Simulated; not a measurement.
# Zn2P2Ca, PBE: a self-consistent calculation at fixed positions

Program: an electronic-structure code (development build), plane waves with its own PAW datasets. The cell is disordered. It was generated, and needn't be a real material.

## Input

Lengths are in Å, energies in eV and positions fractional. Keys for the starting density, mixing and convergence are left out.

```yaml
crystal:
  lattice:
    - [4.614189, -0.396716, -1.389571]
    - [-0.07581, 5.792308, 0.175139]
    - [0.322368, 0.268613, 3.688498]
  atoms:
    - { symbol: Zn, position: [0.410684, 0.436004, 0.332841] }
    - { symbol: Zn, position: [0.945435, 0.354753, 0.553464] }
    - { symbol: P, position: [0.209136, 0.807471, 0.404433] }
    - { symbol: P, position: [0.775203, 0.737369, 0.618188] }
    - { symbol: Ca, position: [0.581187, 0.062328, 0.986196] }
kpoints:
  mp_grid: { grid: [4, 3, 5], shift: [0.0, 0.0, 0.0] }
magnetization:
  spin_polarized: false
scf:
  occupations: { method: fermi_dirac }
  lower_state_search: "off"
hamiltonian:
  pseudopotentials: { kind: paw }
  xc: pbe
basis:
  ecutwfc: 420
```

## Result

- Free energy: -9966.2974 eV per cell, -1993.2595 eV per atom (its zero depends on the PAW datasets)
- Energy extrapolated to zero smearing: -9966.2526 eV per cell
- Valence electrons: 44
- k-points at the start of the run: 31
- Spin: not polarised

Electrons near each atom are the smooth valence density's integral over a sphere (radii in Å: Zn 1.40, P 1.39, Ca 1.40). The spheres may overlap, only waves up to 11 Å⁻¹ are summed, and the values aren't ionic charges.

| Atom | Electrons |
|---|---|
| Zn 1 | 11.29 |
| Zn 2 | 11.22 |
| P 3 | 4.37 |
| P 4 | 4.46 |
| Ca 5 | 8.57 |

Long-wave Fourier components of the smooth valence density, as its integral over the cell times exp(-iG·r), in electrons:

| h k l | d, Å | Re | Im |
|---|---|---|---|
| 0 1 0 | 5.745 | -7.72 | -8.39 |
| 1 0 0 | 4.712 | -4.24 | 1.74 |
| 1 -1 0 | 3.804 | -4.85 | 5.21 |
| 0 0 1 | 3.618 | -10.7 | -4.15 |
| 1 1 0 | 3.501 | -1.60 | 3.69 |
| 1 0 -1 | 3.196 | -2.12 | -6.07 |
| 0 1 1 | 3.182 | 13.1 | 8.27 |
| 1 -1 -1 | 2.960 | -2.28 | 4.86 |
| 0 1 -1 | 2.955 | 14.1 | -1.67 |
| 0 2 0 | 2.873 | 4.70 | 10.8 |
| 1 1 -1 | 2.651 | -10.7 | 14.3 |
| 1 0 1 | 2.627 | -14.5 | 9.77 |
| 1 -2 0 | 2.550 | -12.6 | -7.42 |
| 1 1 1 | 2.400 | 4.26 | 1.46 |

This state isn't known to be the ground state.
